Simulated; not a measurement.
# PTm, a composed functional: a self-consistent calculation at fixed positions

Program: an electronic-structure code (development build), plane waves with its own PAW datasets. The cell is a known structure type with other elements put in, at an estimated volume. It was generated, and needn't be a real material.

## Input

Lengths are in Å, energies in eV and positions fractional. Keys for the starting density, mixing and convergence are left out.

```yaml
crystal:
  lattice:
    - [0.0, 2.715816, 2.715816]
    - [2.715816, 0.0, 2.715816]
    - [2.715816, 2.715816, 0.0]
  atoms:
    - { symbol: P, position: [0.0, 0.0, 0.0] }
    - { symbol: Tm, position: [0.5, 0.5, 0.5], spin: 2.0 }
kpoints:
  mp_grid: { grid: [4, 4, 4], shift: [0, 0, 0] }
magnetization:
  spin_polarized: true
scf:
  occupations: { method: fermi_dirac }
hamiltonian:
  pseudopotentials: { kind: paw }
  xc:
    exchange: pbe
    correlation: pbe
    exx: [{ coeff: 0.306, omega: 0.518 }, { coeff: 0.084 }]
basis:
  ecutwfc: 420
```

## Result

The hybrid ran on the mesh above. Its free energy and density were then corrected to a 6×6×6 mesh, by adding the change that a PBE run showed between the two meshes.

- Free energy: -13669.5918 eV per cell, -6834.7959 eV per atom (its zero depends on the PAW datasets)
- Valence electrons: 28
- Spin: collinear
- Total spin moment of the cell: about 2.1 μB

Electrons near each atom are the smooth valence density's integral over a sphere (radii in Å: P 1.39, Tm 1.40). The spheres may overlap, only waves up to 11 Å⁻¹ are summed, and the values aren't ionic charges. The spin moments are the program's own, from other spheres that don't overlap.

| Atom | Electrons | Spin moment, μB |
|---|---|---|
| P 1 | 4.88 | -0.01 |
| Tm 2 | 20.79 | 2.00 |

Long-wave Fourier components of the smooth valence density, as its integral over the cell times exp(-iG·r), in electrons:

| h k l | d, Å | Re | Im |
|---|---|---|---|
| 0 0 1 | 3.136 | -13.9 | 0.00 |
| 0 1 0 | 3.136 | -13.9 | 0.00 |
| 1 0 0 | 3.136 | -13.9 | 0.00 |
| 1 1 1 | 3.136 | -13.9 | 0.00 |
| 0 1 1 | 2.716 | 16.1 | 0.00 |
| 1 0 1 | 2.716 | 16.1 | 0.00 |
| 1 1 0 | 2.716 | 16.0 | 0.00 |
| 0 1 -1 | 1.920 | 11.1 | 0.00 |
| 1 0 -1 | 1.920 | 11.1 | 0.00 |
| 1 1 2 | 1.920 | 11.1 | 0.00 |
| 1 -1 0 | 1.920 | 11.1 | 0.00 |
| 1 2 1 | 1.920 | 11.1 | 0.00 |
| 2 1 1 | 1.920 | 11.1 | 0.00 |
| 0 1 2 | 1.638 | -9.27 | 0.00 |

This state isn't known to be the ground state. An open f shell has many self-consistent states, and a run often ends in a higher one.
